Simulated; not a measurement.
# Sr6O2Cu2, r2SCAN: a self-consistent calculation at fixed positions

Program: an electronic-structure code (development build), plane waves with its own PAW datasets. The cell is a known structure type with other elements put in, at an estimated volume. It was generated, and needn't be a real material.

## Input

Lengths are in Å, energies in eV and positions fractional. Keys for the starting density, mixing and convergence are left out.

```yaml
crystal:
  lattice:
    - [5.01363984, 5.01363984, 0.0]
    - [0.0, 5.01363984, 5.01363984]
    - [5.01363984, 0.0, 5.01363984]
  atoms:
    - { symbol: Sr, position: [0.0, 0.5, 0.0] }
    - { symbol: Sr, position: [0.5, 0.0, 0.5] }
    - { symbol: Sr, position: [0.0, 0.0, 0.5] }
    - { symbol: Sr, position: [0.5, 0.5, 0.0] }
    - { symbol: Sr, position: [0.0, 0.5, 0.5] }
    - { symbol: Sr, position: [0.5, 0.0, 0.0] }
    - { symbol: O, position: [0.25, 0.25, 0.25] }
    - { symbol: O, position: [0.75, 0.75, 0.75] }
    - { symbol: Cu, position: [0.0, 0.0, 0.0], spin: 1.0 }
    - { symbol: Cu, position: [0.5, 0.5, 0.5], spin: -1.0 }
kpoints:
  mp_grid: { grid: [3, 3, 3], shift: [0.0, 0.0, 0.0] }
magnetization:
  spin_polarized: true
scf:
  occupations: { method: fermi_dirac }
hamiltonian:
  pseudopotentials: { kind: paw }
  xc: r2scan
basis:
  ecutwfc: 500
```

## Result

- Free energy: -35735.6071 eV per cell, -3573.5607 eV per atom (its zero depends on the PAW datasets)
- Energy extrapolated to zero smearing: -35735.5204 eV per cell
- Valence electrons: 110
- k-points at the start of the run: 4
- Spin: collinear
- Total spin moment of the cell: about 0.0 μB

Electrons near each atom are the smooth valence density's integral over a sphere (radii in Å: Sr 1.40, O 0.95, Cu 1.40). The spheres may overlap, only waves up to 11 Å⁻¹ are summed, and the values aren't ionic charges. The spin moments are the program's own, from other spheres that don't overlap.

| Atom | Electrons | Spin moment, μB |
|---|---|---|
| Sr 1 | 8.10 | 0.00 |
| Sr 2 | 8.10 | 0.00 |
| Sr 3 | 8.10 | 0.00 |
| Sr 4 | 8.10 | 0.00 |
| Sr 5 | 8.10 | 0.00 |
| Sr 6 | 8.10 | 0.00 |
| O 7 | 5.71 | 0.00 |
| O 8 | 5.71 | 0.00 |
| Cu 9 | 18.27 | 0.21 |
| Cu 10 | 18.27 | -0.21 |

Long-wave Fourier components of the smooth valence density, as its integral over the cell times exp(-iG·r), in electrons:

| h k l | d, Å | Re | Im |
|---|---|---|---|
| 0 1 1 | 5.014 | 9.24 | 0.00 |
| 1 0 1 | 5.014 | 9.24 | 0.00 |
| 1 1 0 | 5.014 | 9.24 | 0.00 |
| 0 1 -1 | 3.545 | 30.3 | 0.00 |
| 1 0 -1 | 3.545 | 30.3 | 0.00 |
| 1 1 2 | 3.545 | 30.3 | 0.00 |
| 1 -1 0 | 3.545 | 30.3 | 0.00 |
| 1 2 1 | 3.545 | 30.3 | 0.00 |
| 2 1 1 | 3.545 | 30.3 | 0.00 |
| 0 0 2 | 2.895 | 46.0 | 0.00 |
| 0 2 0 | 2.895 | 46.0 | 0.00 |
| 2 0 0 | 2.895 | 46.0 | 0.00 |
| 2 2 2 | 2.895 | 46.0 | 0.00 |
| 0 2 2 | 2.507 | 56.6 | 0.00 |

This state isn't known to be the ground state.
